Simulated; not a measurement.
# Pd4Ce4Pb2, PBE: a self-consistent calculation at fixed positions

Program: an electronic-structure code (development build), plane waves with its own PAW datasets. The cell is a known structure type with other elements put in, at an estimated volume. It was generated, and needn't be a real material.

## Input

Lengths are in Å, energies in eV and positions fractional. Keys for the starting density, mixing and convergence are left out.

```yaml
crystal:
  lattice:
    - [7.921883, 0.0, 0.0]
    - [0.0, 7.921883, 0.0]
    - [0.0, 0.0, 3.81282]
  atoms:
    - { symbol: Pd, position: [0.3745, 0.8745, 0.0] }
    - { symbol: Pd, position: [0.1255, 0.3745, 0.0] }
    - { symbol: Pd, position: [0.6255, 0.1255, 0.0] }
    - { symbol: Pd, position: [0.8745, 0.6255, 0.0] }
    - { symbol: Ce, position: [0.176, 0.676, 0.5] }
    - { symbol: Ce, position: [0.324, 0.176, 0.5] }
    - { symbol: Ce, position: [0.824, 0.324, 0.5] }
    - { symbol: Ce, position: [0.676, 0.824, 0.5] }
    - { symbol: Pb, position: [0.0, 0.0, 0.0] }
    - { symbol: Pb, position: [0.5, 0.5, 0.0] }
kpoints:
  mp_grid: { grid: [3, 3, 5], shift: [0.5, 0.5, 0.5] }
magnetization:
  spin_polarized: true
  magnetic_field: -36.37
scf:
  occupations: { method: fermi_dirac }
hamiltonian:
  pseudopotentials: { kind: paw }
  xc: pbe
basis:
  ecutwfc: 420
```

## Result

- Free energy: -78014.3137 eV per cell, -7801.4314 eV per atom (its zero depends on the PAW datasets)
- Energy extrapolated to zero smearing: -78013.9124 eV per cell
- Valence electrons: 148
- k-points at the start of the run: 9
- Spin: collinear
- Total spin moment of the cell: about -2.7 μB

Electrons near each atom are the smooth valence density's integral over a sphere (radii in Å: Pd 1.40, Ce 1.40, Pb 1.40). The spheres may overlap, only waves up to 11 Å⁻¹ are summed, and the values aren't ionic charges. The spin moments are the program's own, from other spheres that don't overlap.

| Atom | Electrons | Spin moment, μB |
|---|---|---|
| Pd 1 | 17.35 | 0.02 |
| Pd 2 | 17.35 | 0.02 |
| Pd 3 | 17.35 | 0.02 |
| Pd 4 | 17.35 | 0.02 |
| Ce 5 | 9.36 | -0.62 |
| Ce 6 | 9.36 | -0.62 |
| Ce 7 | 9.36 | -0.62 |
| Ce 8 | 9.36 | -0.62 |
| Pb 9 | 12.09 | 0.00 |
| Pb 10 | 12.09 | 0.00 |

Long-wave Fourier components of the smooth valence density, as its integral over the cell times exp(-iG·r), in electrons:

| h k l | d, Å | Re | Im |
|---|---|---|---|
| 1 1 0 | 5.602 | -15.6 | 0.00 |
| 1 -1 0 | 5.602 | -15.6 | 0.00 |
| 0 2 0 | 3.961 | 2.79 | 0.00 |
| 2 0 0 | 3.961 | 2.79 | 0.00 |
| 0 0 1 | 3.813 | 47.7 | 0.00 |
| 1 2 0 | 3.543 | 20.4 | 0.00 |
| 1 -2 0 | 3.543 | -20.4 | 0.00 |
| 2 1 0 | 3.543 | -20.4 | 0.00 |
| 2 -1 0 | 3.543 | 20.4 | 0.00 |
| 1 1 1 | 3.152 | -4.32 | 0.00 |
| 1 1 -1 | 3.152 | -4.32 | 0.00 |
| 1 -1 1 | 3.152 | -4.32 | 0.00 |
| 1 -1 -1 | 3.152 | -4.32 | 0.00 |
| 2 2 0 | 2.801 | 19.7 | 0.00 |

This state isn't known to be the ground state. An open f shell has many self-consistent states, and a run often ends in a higher one.
